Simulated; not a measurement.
# S8Lu4Cd2Se, a composed functional: a self-consistent calculation at fixed positions

Program: an electronic-structure code (development build), plane waves with its own PAW datasets. The cell is a crystal's, with a point defect. It was generated, and needn't be a real material.

## Input

Lengths are in Å, energies in eV and positions fractional. Keys for the starting density, mixing and convergence are left out.

```yaml
crystal:
  lattice:
    - [0.001181, 5.631128, 5.647932]
    - [5.64802, -0.003925, 5.653038]
    - [5.650339, 5.638554, -0.006245]
  atoms:
    - { symbol: S, position: [0.397886, 0.376373, 0.376198] }
    - { symbol: S, position: [0.37897, 0.862143, 0.867283] }
    - { symbol: S, position: [0.383809, 0.36933, 0.866703] }
    - { symbol: S, position: [0.870695, 0.391731, 0.872069] }
    - { symbol: S, position: [0.87, 0.358062, 0.388648] }
    - { symbol: S, position: [0.875058, 0.873525, 0.865677] }
    - { symbol: S, position: [0.37281, 0.851739, 0.393807] }
    - { symbol: S, position: [0.850063, 0.887038, 0.390089] }
    - { symbol: Lu, position: [0.612038, 0.62576, 0.62784] }
    - { symbol: Lu, position: [0.144584, 0.615361, 0.632089] }
    - { symbol: Lu, position: [0.627684, 0.613757, 0.118858] }
    - { symbol: Lu, position: [0.607823, 0.147314, 0.624183] }
    - { symbol: Cd, position: [8.1e-05, 0.995441, 0.008937] }
    - { symbol: Cd, position: [0.262418, 0.237934, 0.238859] }
    - { symbol: Se, position: [0.101342, 0.212527, 0.638487] }
kpoints:
  mp_grid: { grid: [3, 3, 3], shift: [0.0, 0.0, 0.5] }
magnetization:
  spin_polarized: false
scf:
  occupations: { method: fermi_dirac }
  lower_state_search: "off"
hamiltonian:
  pseudopotentials: { kind: paw }
  xc: { exchange: pbe, correlation: none }
basis:
  ecutwfc: 420
```

## Result

- Free energy: -87357.0693 eV per cell, -5823.8046 eV per atom (its zero depends on the PAW datasets)
- Energy extrapolated to zero smearing: -87356.9892 eV per cell
- Valence electrons: 204
- k-points at the start of the run: 14
- Spin: not polarised

Electrons near each atom are the smooth valence density's integral over a sphere (radii in Å: S 1.32, Lu 1.40, Cd 1.40, Se 1.40). The spheres may overlap, only waves up to 11 Å⁻¹ are summed, and the values aren't ionic charges.

| Atom | Electrons |
|---|---|
| S 1 | 5.48 |
| S 2 | 5.42 |
| S 3 | 5.49 |
| S 4 | 5.48 |
| S 5 | 5.39 |
| S 6 | 5.36 |
| S 7 | 5.43 |
| S 8 | 5.35 |
| Lu 9 | 22.75 |
| Lu 10 | 22.75 |
| Lu 11 | 22.76 |
| Lu 12 | 22.81 |
| Cd 13 | 18.87 |
| Cd 14 | 18.77 |
| Se 15 | 15.11 |

Long-wave Fourier components of the smooth valence density, as its integral over the cell times exp(-iG·r), in electrons:

| h k l | d, Å | Re | Im |
|---|---|---|---|
| 0 0 1 | 6.526 | -22.1 | 27.2 |
| 0 1 0 | 6.522 | -13.7 | -3.36 |
| 1 1 1 | 6.516 | -3.83 | -9.44 |
| 1 0 0 | 6.514 | -9.66 | 2.08 |
| 1 1 0 | 5.654 | 1.21 | -12.3 |
| 0 1 1 | 5.649 | 7.27 | 8.28 |
| 1 0 1 | 5.637 | 7.03 | 12.9 |
| 1 0 -1 | 3.996 | 18.5 | 1.31 |
| 0 1 -1 | 3.996 | 20.1 | 11.7 |
| 1 2 1 | 3.995 | 37.5 | -2.55 |
| 1 1 2 | 3.991 | 20.3 | 1.14 |
| 1 -1 0 | 3.989 | 41.5 | 4.69 |
| 2 1 1 | 3.988 | 43.7 | 0.87 |
| 1 1 -1 | 3.410 | 31.2 | -29.5 |

This state isn't known to be the ground state.
